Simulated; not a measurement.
# Ag2F6Rb2, r2SCAN: a self-consistent calculation at fixed positions

Program: an electronic-structure code (development build), plane waves with its own PAW datasets. The cell is disordered. It was generated, and needn't be a real material.

## Input

Lengths are in Å, energies in eV and positions fractional. Keys for the starting density, mixing and convergence are left out.

```yaml
crystal:
  lattice:
    - [5.449492, -0.250094, -0.205751]
    - [-0.027741, 6.494447, 0.593333]
    - [0.666119, 0.928092, 5.516758]
  atoms:
    - { symbol: Ag, position: [0.447689, 0.454921, 0.926056] }
    - { symbol: Ag, position: [0.952919, 0.411307, 0.857947] }
    - { symbol: F, position: [0.667483, 0.201417, 0.172174] }
    - { symbol: F, position: [0.958075, 0.464334, 0.434596] }
    - { symbol: Rb, position: [0.320855, 0.877073, 0.454383] }
    - { symbol: Rb, position: [0.802896, 0.892473, 0.928999] }
    - { symbol: F, position: [0.673817, 0.575408, 0.458945] }
    - { symbol: F, position: [0.294304, 0.815954, 0.976646] }
    - { symbol: F, position: [0.602927, 0.324534, 0.409553] }
    - { symbol: F, position: [0.924709, 0.232009, 0.332684] }
kpoints:
  mp_grid: { grid: [4, 3, 4], shift: [0.5, 0.0, 0.0] }
magnetization:
  spin_polarized: false
scf:
  occupations: { method: fermi_dirac }
  lower_state_search: "off"
hamiltonian:
  pseudopotentials: { kind: paw }
  xc: r2scan
basis:
  ecutwfc: 500
```

## Result

- Free energy: -26611.1641 eV per cell, -2661.1164 eV per atom (its zero depends on the PAW datasets)
- Energy extrapolated to zero smearing: -26611.0446 eV per cell
- Valence electrons: 98
- k-points at the start of the run: 24
- Spin: not polarised

Electrons near each atom are the smooth valence density's integral over a sphere (radii in Å: Ag 1.40, F 0.96, Rb 1.40). The spheres may overlap, only waves up to 11 Å⁻¹ are summed, and the values aren't ionic charges.

| Atom | Electrons |
|---|---|
| Ag 1 | 17.81 |
| Ag 2 | 17.84 |
| F 3 | 6.68 |
| F 4 | 6.60 |
| Rb 5 | 7.46 |
| Rb 6 | 7.46 |
| F 7 | 6.62 |
| F 8 | 6.67 |
| F 9 | 6.59 |
| F 10 | 6.61 |

Long-wave Fourier components of the smooth valence density, as the integral over the cell of the density times exp(-iG·r), in electrons:

| h k l | d, Å | Re | Im |
|---|---|---|---|
| 0 1 0 | 6.293 | -30.0 | -15.4 |
| 1 0 0 | 5.429 | -1.80 | 13.3 |
| 0 0 1 | 5.429 | 13.2 | 2.87 |
| 0 1 1 | 4.762 | -11.7 | -13.3 |
| 1 -1 0 | 4.271 | -16.8 | -0.53 |
| 1 0 1 | 4.024 | 2.88 | -1.67 |
| 1 1 0 | 3.967 | 14.7 | -13.5 |
| 1 0 -1 | 3.677 | -11.0 | -11.4 |
| 0 1 -1 | 3.669 | 2.18 | 11.6 |
| 1 1 1 | 3.621 | 6.72 | 6.63 |
| 1 -1 -1 | 3.540 | 11.2 | 4.61 |
| 1 -1 1 | 3.199 | 0.87 | 16.4 |
| 0 2 0 | 3.146 | 8.99 | 29.4 |
| 0 2 1 | 3.089 | -9.18 | 31.6 |

This state isn't known to be the ground state.
